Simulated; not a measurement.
# Si2Al2Sr3, PBE: a self-consistent calculation at fixed positions

Program: an electronic-structure code (development build), plane waves with its own PAW datasets. The cell is strained, with displaced atoms. It was generated, and needn't be a real material.

## Input

Lengths are in Å, energies in eV and positions fractional. Keys for the starting density, mixing and convergence are left out.

```yaml
crystal:
  lattice:
    - [0.005496, -0.000209, 4.77302]
    - [4.03811, -0.002887, 0.004636]
    - [2.009571, 9.391997, -2.384604]
  atoms:
    - { symbol: Si, position: [0.323261, 0.647595, 0.7109] }
    - { symbol: Si, position: [0.627752, 0.308966, 0.268038] }
    - { symbol: Al, position: [0.417784, 0.046054, 0.828624] }
    - { symbol: Al, position: [0.572976, 0.988767, 0.115518] }
    - { symbol: Sr, position: [0.046274, 0.524641, 0.997609] }
    - { symbol: Sr, position: [0.175142, 0.79321, 0.389249] }
    - { symbol: Sr, position: [0.784287, 0.206084, 0.619078] }
kpoints:
  mp_grid: { grid: [4, 5, 2], shift: [0.5, 0.5, 0.0] }
magnetization:
  spin_polarized: false
scf:
  occupations: { method: fermi_dirac }
  lower_state_search: "off"
hamiltonian:
  pseudopotentials: { kind: paw }
  xc: pbe
basis:
  ecutwfc: 420
```

## Result

- Free energy: -12980.4297 eV per cell, -1854.3471 eV per atom (its zero depends on the PAW datasets)
- Energy extrapolated to zero smearing: -12980.3836 eV per cell
- Valence electrons: 44
- k-points at the start of the run: 20
- Spin: not polarised

Electrons near each atom are the smooth valence density's integral over a sphere (radii in Å: Si 1.40, Al 1.40, Sr 1.40). The spheres may overlap, only waves up to 11 Å⁻¹ are summed, and the values aren't ionic charges.

| Atom | Electrons |
|---|---|
| Si 1 | 3.52 |
| Si 2 | 3.36 |
| Al 3 | 2.38 |
| Al 4 | 2.26 |
| Sr 5 | 8.07 |
| Sr 6 | 8.08 |
| Sr 7 | 8.11 |

Long-wave Fourier components of the smooth valence density, as its integral over the cell times exp(-iG·r), in electrons:

| h k l | d, Å | Re | Im |
|---|---|---|---|
| 0 0 1 | 9.393 | -2.59 | 0.96 |
| 0 0 2 | 4.697 | 3.21 | -0.76 |
| 1 0 -1 | 4.626 | 5.22 | -1.21 |
| 1 0 0 | 4.626 | 5.55 | -1.91 |
| 0 1 0 | 3.949 | -2.23 | 0.42 |
| 0 1 1 | 3.947 | -2.07 | 0.17 |
| 1 0 -2 | 3.796 | -2.04 | -3.52 |
| 1 0 1 | 3.796 | -1.56 | -2.01 |
| 0 1 -1 | 3.396 | -10.3 | 0.59 |
| 0 1 2 | 3.392 | -12.7 | 1.81 |
| 0 0 3 | 3.131 | 10.8 | -0.42 |
| 1 1 0 | 3.086 | 6.40 | 4.07 |
| 1 -1 -1 | 3.079 | 5.91 | 2.07 |
| 1 0 -3 | 2.952 | 14.2 | -0.04 |

This state isn't known to be the ground state.
